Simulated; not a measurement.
# NbCrF6, r2SCAN +U: a self-consistent calculation at fixed positions

Program: an electronic-structure code (development build), plane waves with its own PAW datasets. The cell matches entry 4030623 of the Crystallography Open Database, at 0.994 times its volume per atom.

## Input

Lengths are in Å, energies in eV and positions fractional. Keys for the starting density, mixing and convergence are left out.

```yaml
crystal:
  lattice:
    - [-2.76420032, 2.76420032, 4.21749852]
    - [2.76420032, -2.76420032, 4.21749852]
    - [2.76420032, 2.76420032, -4.21749852]
  atoms:
    - { symbol: Nb, position: [0.0, 0.0, 0.0] }
    - { symbol: Cr, position: [0.5, 0.5, 0.0] }
    - { symbol: F, position: [0.244, 0.244, 0.488] }
    - { symbol: F, position: [0.244, 0.756, 0.0] }
    - { symbol: F, position: [0.756, 0.756, 0.512] }
    - { symbol: F, position: [0.756, 0.244, 0.0] }
    - { symbol: F, position: [0.216, 0.216, 0.0] }
    - { symbol: F, position: [0.784, 0.784, 0.0] }
kpoints:
  mp_grid: { grid: [4, 4, 5], shift: [0.5, 0.5, 0.0] }
magnetization:
  spin_polarized: true
scf:
  occupations: { method: cold, width: 0.0277 }
hamiltonian:
  pseudopotentials: { kind: paw }
  xc: r2scan
  hubbard:
    projectors: atomic
    sites:
      - { species: Cr, l: d, u_eff: 1.86 }
      - { species: Nb, l: d, u_eff: 3.48 }
basis:
  ecutwfc: 500
```

## Result

- Free energy: -12806.3228 eV per cell, -1600.7903 eV per atom (its zero depends on the PAW datasets)
- Energy extrapolated to zero smearing: -12806.3228 eV per cell
- Valence electrons: 69
- k-points at the start of the run: 26
- Spin: collinear
- Total spin moment of the cell: about 3.0 μB

Electrons near each atom are the smooth valence density's integral over a sphere (radii in Å: Nb 1.40, Cr 1.40, F 0.96). The spheres may overlap, only waves up to 11 Å⁻¹ are summed, and the values aren't ionic charges. The spin moments are the program's own, from other spheres that don't overlap.

| Atom | Electrons | Spin moment, μB |
|---|---|---|
| Nb 1 | 12.79 | -0.40 |
| Cr 2 | 13.22 | 3.15 |
| F 3 | 6.84 | -0.02 |
| F 4 | 6.84 | -0.02 |
| F 5 | 6.84 | -0.02 |
| F 6 | 6.84 | -0.02 |
| F 7 | 6.83 | 0.03 |
| F 8 | 6.83 | 0.03 |

Long-wave Fourier components of the smooth valence density, as its integral over the cell times exp(-iG·r), in electrons:

| h k l | d, Å | Re | Im |
|---|---|---|---|
| 0 1 0 | 4.624 | 1.58 | 0.00 |
| 0 1 -1 | 4.624 | 1.58 | 0.00 |
| 1 0 0 | 4.624 | 1.58 | 0.00 |
| 1 0 -1 | 4.624 | 1.58 | 0.00 |
| 1 1 -1 | 4.218 | 33.4 | 0.00 |
| 0 0 1 | 3.909 | 31.2 | 0.00 |
| 1 -1 0 | 3.909 | 31.2 | 0.00 |
| 0 2 -1 | 2.867 | 5.66 | 0.00 |
| 1 1 0 | 2.867 | 5.66 | 0.00 |
| 1 1 -2 | 2.867 | 5.66 | 0.00 |
| 2 0 -1 | 2.867 | 5.66 | 0.00 |
| 1 -1 1 | 2.764 | 4.49 | 0.00 |
| 1 -1 -1 | 2.764 | 4.49 | 0.00 |
| 1 2 -2 | 2.506 | -7.89 | 0.00 |

This state isn't known to be the ground state.
